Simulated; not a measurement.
# Li2La2Sc2O8, r2SCAN: a self-consistent calculation at fixed positions

Program: an electronic-structure code (development build), plane waves with its own PAW datasets. The cell is a known structure type with other elements put in, at an estimated volume. It was generated, and needn't be a real material.

## Input

Lengths are in Å, energies in eV and positions fractional. Keys for the starting density, mixing and convergence are left out.

```yaml
crystal:
  lattice:
    - [3.796521, 0.0, 0.0]
    - [0.0, 3.796521, 0.0]
    - [0.0, 0.0, 12.162093]
  atoms:
    - { symbol: Li, position: [0.0, 0.0, 0.0] }
    - { symbol: Li, position: [0.5, 0.5, 0.0] }
    - { symbol: La, position: [0.0, 0.5, 0.3802] }
    - { symbol: La, position: [0.5, 0.0, 0.6198] }
    - { symbol: Sc, position: [0.0, 0.5, 0.795] }
    - { symbol: Sc, position: [0.5, 0.0, 0.205] }
    - { symbol: O, position: [0.0, 0.0, 0.757] }
    - { symbol: O, position: [0.5, 0.5, 0.757] }
    - { symbol: O, position: [0.5, 0.5, 0.243] }
    - { symbol: O, position: [0.0, 0.0, 0.243] }
    - { symbol: O, position: [0.0, 0.5, 0.582] }
    - { symbol: O, position: [0.5, 0.0, 0.418] }
    - { symbol: O, position: [0.0, 0.5, 0.941] }
    - { symbol: O, position: [0.5, 0.0, 0.059] }
kpoints:
  mp_grid: { grid: [5, 5, 2], shift: [0.5, 0.5, 0.5] }
magnetization:
  spin_polarized: false
scf:
  occupations: { method: fermi_dirac, width: 0.0322 }
  lower_state_search: "off"
hamiltonian:
  pseudopotentials: { kind: paw }
  xc: r2scan
basis:
  ecutwfc: 500
```

## Result

- Free energy: -21788.4220 eV per cell, -1556.3159 eV per atom (its zero depends on the PAW datasets)
- Energy extrapolated to zero smearing: -21788.3894 eV per cell
- Valence electrons: 98
- k-points at the start of the run: 6
- Spin: not polarised

Electrons near each atom are the smooth valence density's integral over a sphere (radii in Å: Li 1.40, La 1.40, Sc 1.40, O 0.95). The spheres may overlap, only waves up to 11 Å⁻¹ are summed, and the values aren't ionic charges.

| Atom | Electrons |
|---|---|
| Li 1 | 3.33 |
| Li 2 | 3.33 |
| La 3 | 8.18 |
| La 4 | 8.18 |
| Sc 5 | 11.20 |
| Sc 6 | 11.20 |
| O 7 | 5.76 |
| O 8 | 5.76 |
| O 9 | 5.76 |
| O 10 | 5.76 |
| O 11 | 5.62 |
| O 12 | 5.62 |
| O 13 | 5.76 |
| O 14 | 5.76 |

Long-wave Fourier components of the smooth valence density, as its integral over the cell times exp(-iG·r), in electrons:

| h k l | d, Å | Re | Im |
|---|---|---|---|
| 0 0 1 | 12.162 | -1.43 | 0.00 |
| 0 0 2 | 6.081 | -17.9 | 0.00 |
| 0 0 3 | 4.054 | 1.99 | 0.00 |
| 0 1 1 | 3.624 | 0.00 | -15.4 |
| 0 1 -1 | 3.624 | 0.00 | 15.4 |
| 1 0 1 | 3.624 | 0.00 | 15.4 |
| 1 0 -1 | 3.624 | 0.00 | -15.4 |
| 0 1 2 | 3.220 | 0.00 | -14.5 |
| 0 1 -2 | 3.220 | 0.00 | 14.5 |
| 1 0 2 | 3.220 | 0.00 | 14.5 |
| 1 0 -2 | 3.220 | 0.00 | -14.5 |
| 0 0 4 | 3.041 | 15.8 | 0.00 |
| 0 1 3 | 2.771 | 0.00 | -3.09 |
| 0 1 -3 | 2.771 | 0.00 | 3.09 |

This state isn't known to be the ground state.
